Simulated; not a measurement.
# GeCl4, r2SCAN: a self-consistent calculation at fixed positions

Program: an electronic-structure code (development build), plane waves with its own PAW datasets. The system is an isolated atom, molecule or cluster in a periodic box.

## Input

Lengths are in Å, energies in eV and positions fractional. Keys for the starting density, mixing and convergence are left out.

```yaml
crystal:
  lattice:
    - [12.550517, 0.0, 0.0]
    - [0.0, 12.715599, 0.0]
    - [0.0, 0.0, 12.726857]
  atoms:
    - { symbol: Ge, position: [0.53886374, 0.512655751, 0.523866411] }
    - { symbol: Cl, position: [0.621128324, 0.473166801, 0.373622134] }
    - { symbol: Cl, position: [0.49476017, 0.373952919, 0.61830695] }
    - { symbol: Cl, position: [0.378871676, 0.599954165, 0.477703392] }
    - { symbol: Cl, position: [0.618727842, 0.626047081, 0.626377866] }
kpoints:
  mp_grid: { grid: [1, 1, 1], shift: [0.0, 0.0, 0.0] }
magnetization:
  spin_polarized: false
scf:
  occupations: { method: fermi_dirac }
  lower_state_search: "off"
hamiltonian:
  pseudopotentials: { kind: paw }
  xc: r2scan
basis:
  ecutwfc: 500
```

## Result

- Free energy: -8641.6293 eV per cell, -1728.3259 eV per atom (its zero depends on the PAW datasets)
- Energy extrapolated to zero smearing: -8641.6293 eV per cell
- Valence electrons: 42
- k-points at the start of the run: 1
- Spin: not polarised

Electrons near each atom are the smooth valence density's integral over a sphere (radii in Å: Ge 1.40, Cl 1.28). The spheres may overlap, only waves up to 11 Å⁻¹ are summed, and the values aren't ionic charges.

| Atom | Electrons |
|---|---|
| Ge 1 | 13.00 |
| Cl 2 | 6.15 |
| Cl 3 | 6.17 |
| Cl 4 | 6.12 |
| Cl 5 | 6.18 |

Long-wave Fourier components of the smooth valence density, as its integral over the cell times exp(-iG·r), in electrons:

| h k l | d, Å | Re | Im |
|---|---|---|---|
| 0 0 1 | 12.727 | -34.5 | 5.61 |
| 0 1 0 | 12.716 | -35.0 | 3.94 |
| 1 0 0 | 12.550 | -34.5 | 7.51 |
| 0 1 1 | 8.995 | 28.6 | -6.90 |
| 0 1 -1 | 8.995 | 29.7 | -0.91 |
| 1 0 1 | 8.936 | 27.7 | -10.3 |
| 1 0 -1 | 8.936 | 29.5 | 0.94 |
| 1 1 0 | 8.932 | 28.8 | -8.60 |
| 1 -1 0 | 8.932 | 29.1 | -5.00 |
| 1 1 1 | 7.311 | -25.3 | 6.89 |
| 1 1 -1 | 7.311 | -24.5 | 6.29 |
| 1 -1 1 | 7.311 | -23.5 | 8.88 |
| 1 -1 -1 | 7.311 | -24.1 | -4.15 |
| 0 0 2 | 6.363 | 17.9 | -7.93 |

This state isn't known to be the ground state.
